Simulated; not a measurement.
# K4HP2, r2SCAN: a self-consistent calculation at fixed positions

Program: an electronic-structure code (development build), plane waves with its own PAW datasets. The cell is a known structure type with other elements put in, at an estimated volume. It was generated, and needn't be a real material.

## Input

Lengths are in Å, energies in eV and positions fractional. Keys for the starting density, mixing and convergence are left out.

```yaml
crystal:
  lattice:
    - [2.735939, 4.738785, 0.0]
    - [-2.735939, 4.738785, 0.0]
    - [0.0, -3.159187, 8.676587]
  atoms:
    - { symbol: K, position: [0.3891, 0.3891, 0.1673] }
    - { symbol: K, position: [0.6109, 0.6109, 0.8327] }
    - { symbol: H, position: [0.0, 0.0, 0.0] }
    - { symbol: P, position: [0.0883, 0.0883, 0.2649] }
    - { symbol: P, position: [0.9117, 0.9117, 0.7351] }
    - { symbol: K, position: [0.208, 0.208, 0.624] }
    - { symbol: K, position: [0.792, 0.792, 0.376] }
kpoints:
  mp_grid: { grid: [4, 4, 2], shift: [0.5, 0.5, 0.5] }
magnetization:
  spin_polarized: false
scf:
  occupations: { method: cold, width: 0.0196 }
  lower_state_search: "off"
hamiltonian:
  pseudopotentials: { kind: paw }
  xc: r2scan
basis:
  ecutwfc: 500
```

## Result

- Free energy: -7704.5540 eV per cell, -1100.6506 eV per atom (its zero depends on the PAW datasets)
- Energy extrapolated to zero smearing: -7704.5536 eV per cell
- Valence electrons: 47
- k-points at the start of the run: 10
- Spin: not polarised

Electrons near each atom are the smooth valence density's integral over a sphere (radii in Å: K 1.40, H 0.66, P 1.39). The spheres may overlap, only waves up to 11 Å⁻¹ are summed, and the values aren't ionic charges.

| Atom | Electrons |
|---|---|
| K 1 | 7.84 |
| K 2 | 7.84 |
| H 3 | 0.47 |
| P 4 | 4.19 |
| P 5 | 4.19 |
| K 6 | 7.86 |
| K 7 | 7.86 |

Long-wave Fourier components of the smooth valence density, as its integral over the cell times exp(-iG·r), in electrons:

| h k l | d, Å | Re | Im |
|---|---|---|---|
| 0 0 1 | 8.677 | -3.46 | 0.00 |
| 1 0 0 | 4.662 | 0.04 | 0.00 |
| 0 1 0 | 4.662 | 0.04 | 0.00 |
| 1 1 -1 | 4.662 | 0.05 | 0.00 |
| 0 1 -1 | 4.453 | -5.22 | 0.00 |
| 1 0 -1 | 4.453 | -5.22 | 0.00 |
| 1 1 0 | 4.453 | -5.22 | 0.00 |
| 0 0 2 | 4.338 | -12.4 | 0.00 |
| 0 1 1 | 3.831 | -8.04 | 0.00 |
| 1 0 1 | 3.831 | -8.04 | 0.00 |
| 1 1 -2 | 3.831 | -8.04 | 0.00 |
| 0 1 -2 | 3.504 | 18.1 | 0.00 |
| 1 0 -2 | 3.504 | 18.1 | 0.00 |
| 1 1 1 | 3.504 | 18.0 | 0.00 |

This state isn't known to be the ground state.
